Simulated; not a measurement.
# PdCoO2, PBE +U: a self-consistent calculation at fixed positions

Program: an electronic-structure code (development build), plane waves with its own PAW datasets. The cell is strained, with displaced atoms. It was generated, and needn't be a real material.

## Input

Lengths are in Å, energies in eV and positions fractional. Keys for the starting density, mixing and convergence are left out.

```yaml
crystal:
  lattice:
    - [1.436111, 2.529836, -0.013269]
    - [-1.457763, 2.542337, -0.013662]
    - [0.00804, -1.723297, 5.971456]
  atoms:
    - { symbol: Pd, position: [0.916163, 0.054573, 0.954633] }
    - { symbol: Co, position: [0.494064, 0.576684, 0.486447] }
    - { symbol: O, position: [0.141586, 0.188583, 0.328542] }
    - { symbol: O, position: [0.993903, 0.871063, 0.631998] }
kpoints:
  mp_grid: { grid: [7, 7, 3], shift: [0.5, 0.5, 0.5] }
magnetization:
  spin_polarized: true
scf:
  occupations: { method: cold, width: 0.0387 }
hamiltonian:
  pseudopotentials: { kind: paw }
  xc: pbe
  hubbard:
    projectors: all-electron-ortho-atomic
    sites:
      - { species: Co, l: d, u_eff: 6.62 }
      - { species: Pd, l: d, u_eff: 1.88 }
basis:
  ecutwfc: 420
```

## Result

- Free energy: -13226.6075 eV per cell, -3306.6519 eV per atom (its zero depends on the PAW datasets)
- Energy extrapolated to zero smearing: -13226.6074 eV per cell
- Valence electrons: 47
- k-points at the start of the run: 74
- Spin: collinear
- Total spin moment of the cell: about 0.0 μB

Electrons near each atom are the smooth valence density's integral over a sphere (radii in Å: Pd 1.40, Co 1.39, O 0.95). The spheres may overlap, only waves up to 11 Å⁻¹ are summed, and the values aren't ionic charges. The spin moments are the program's own, from other spheres that don't overlap.

| Atom | Electrons | Spin moment, μB |
|---|---|---|
| Pd 1 | 17.21 | -0.01 |
| Co 2 | 18.23 | -0.02 |
| O 3 | 5.68 | 0.02 |
| O 4 | 5.87 | 0.00 |

Long-wave Fourier components of the smooth valence density, as its integral over the cell times exp(-iG·r), in electrons:

| h k l | d, Å | Re | Im |
|---|---|---|---|
| 0 0 1 | 5.962 | -6.50 | 2.34 |
| 0 0 2 | 2.981 | 19.2 | 7.68 |
| 1 1 -1 | 2.515 | 4.29 | 0.82 |
| 0 1 0 | 2.496 | 3.33 | 1.16 |
| 1 0 0 | 2.478 | 3.42 | 1.62 |
| 1 1 0 | 2.433 | 20.0 | -3.50 |
| 0 1 -1 | 2.432 | 19.6 | -12.4 |
| 1 0 -1 | 2.415 | 19.2 | 2.27 |
| 1 1 -2 | 2.216 | 12.1 | -4.17 |
| 0 1 1 | 2.192 | 11.2 | -4.04 |
| 1 0 1 | 2.180 | 10.2 | 9.10 |
| 0 1 -2 | 2.067 | -8.57 | 2.36 |
| 1 1 1 | 2.058 | -7.07 | 9.50 |
| 1 0 -2 | 2.057 | -5.33 | 3.76 |

This state isn't known to be the ground state.
